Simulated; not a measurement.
# S8Tl4Au2P2, r2SCAN: a self-consistent calculation at fixed positions

Program: an electronic-structure code (development build), plane waves with its own PAW datasets. The cell is strained, with displaced atoms. It was generated, and needn't be a real material.

## Input

Lengths are in Å, energies in eV and positions fractional. Keys for the starting density, mixing and convergence are left out.

```yaml
crystal:
  lattice:
    - [6.447587, -0.112097, -0.017474]
    - [-0.115741, 6.819269, -0.009097]
    - [-0.639386, -0.001827, 9.048153]
  atoms:
    - { symbol: S, position: [0.883412, 0.490395, 0.229554] }
    - { symbol: S, position: [0.11618, 0.989139, 0.768844] }
    - { symbol: S, position: [0.115159, 0.504675, 0.771128] }
    - { symbol: S, position: [0.874898, 0.006854, 0.230386] }
    - { symbol: Tl, position: [0.421022, 0.255562, 0.15254] }
    - { symbol: Tl, position: [0.574198, 0.750622, 0.843324] }
    - { symbol: S, position: [0.306735, 0.253736, 0.509819] }
    - { symbol: S, position: [0.703284, 0.748539, 0.486799] }
    - { symbol: Au, position: [0.00629, 0.502496, 0.004037] }
    - { symbol: Au, position: [0.003133, 0.997431, 0.999864] }
    - { symbol: P, position: [0.28121, 0.254358, 0.728721] }
    - { symbol: P, position: [0.716053, 0.747326, 0.275408] }
    - { symbol: Tl, position: [0.789567, 0.254141, 0.540277] }
    - { symbol: Tl, position: [0.205301, 0.751024, 0.455702] }
    - { symbol: S, position: [0.570028, 0.248908, 0.84387] }
    - { symbol: S, position: [0.437525, 0.749914, 0.15508] }
kpoints:
  mp_grid: { grid: [3, 3, 2], shift: [0.5, 0.0, 0.0] }
magnetization:
  spin_polarized: false
scf:
  occupations: { method: fermi_dirac }
  lower_state_search: "off"
hamiltonian:
  pseudopotentials: { kind: paw }
  xc: r2scan
basis:
  ecutwfc: 500
```

## Result

- Free energy: -80933.0414 eV per cell, -5058.3151 eV per atom (its zero depends on the PAW datasets)
- Energy extrapolated to zero smearing: -80933.0413 eV per cell
- Valence electrons: 148
- k-points at the start of the run: 10
- Spin: not polarised

Electrons near each atom are the smooth valence density's integral over a sphere (radii in Å: S 1.32, Tl 1.40, Au 1.40, P 1.39). The spheres may overlap, only waves up to 11 Å⁻¹ are summed, and the values aren't ionic charges.

| Atom | Electrons |
|---|---|
| S 1 | 5.52 |
| S 2 | 5.52 |
| S 3 | 5.54 |
| S 4 | 5.54 |
| Tl 5 | 11.13 |
| Tl 6 | 11.13 |
| S 7 | 5.46 |
| S 8 | 5.56 |
| Au 9 | 18.01 |
| Au 10 | 17.97 |
| P 11 | 5.47 |
| P 12 | 5.67 |
| Tl 13 | 11.15 |
| Tl 14 | 11.15 |
| S 15 | 5.39 |
| S 16 | 5.44 |

Long-wave Fourier components of the smooth valence density, as the integral over the cell of the density times exp(-iG·r), in electrons:

| h k l | d, Å | Re | Im |
|---|---|---|---|
| 0 0 1 | 9.046 | 22.8 | -0.65 |
| 0 1 0 | 6.816 | -0.86 | 0.51 |
| 1 0 0 | 6.428 | 20.8 | -0.65 |
| 0 1 -1 | 5.451 | -2.77 | -0.34 |
| 0 1 1 | 5.436 | 3.01 | 0.96 |
| 1 0 -1 | 5.431 | 13.2 | -0.91 |
| 1 0 1 | 5.067 | 19.8 | -1.83 |
| 1 -1 0 | 4.759 | 0.51 | -0.31 |
| 1 1 0 | 4.598 | -0.15 | 1.17 |
| 0 0 2 | 4.523 | 23.2 | -0.21 |
| 1 -1 -1 | 4.305 | 18.2 | 0.56 |
| 1 1 -1 | 4.192 | -18.4 | 0.31 |
| 1 -1 1 | 4.124 | 5.06 | 0.68 |
| 1 1 1 | 4.012 | -4.44 | 1.04 |

This state isn't known to be the ground state.
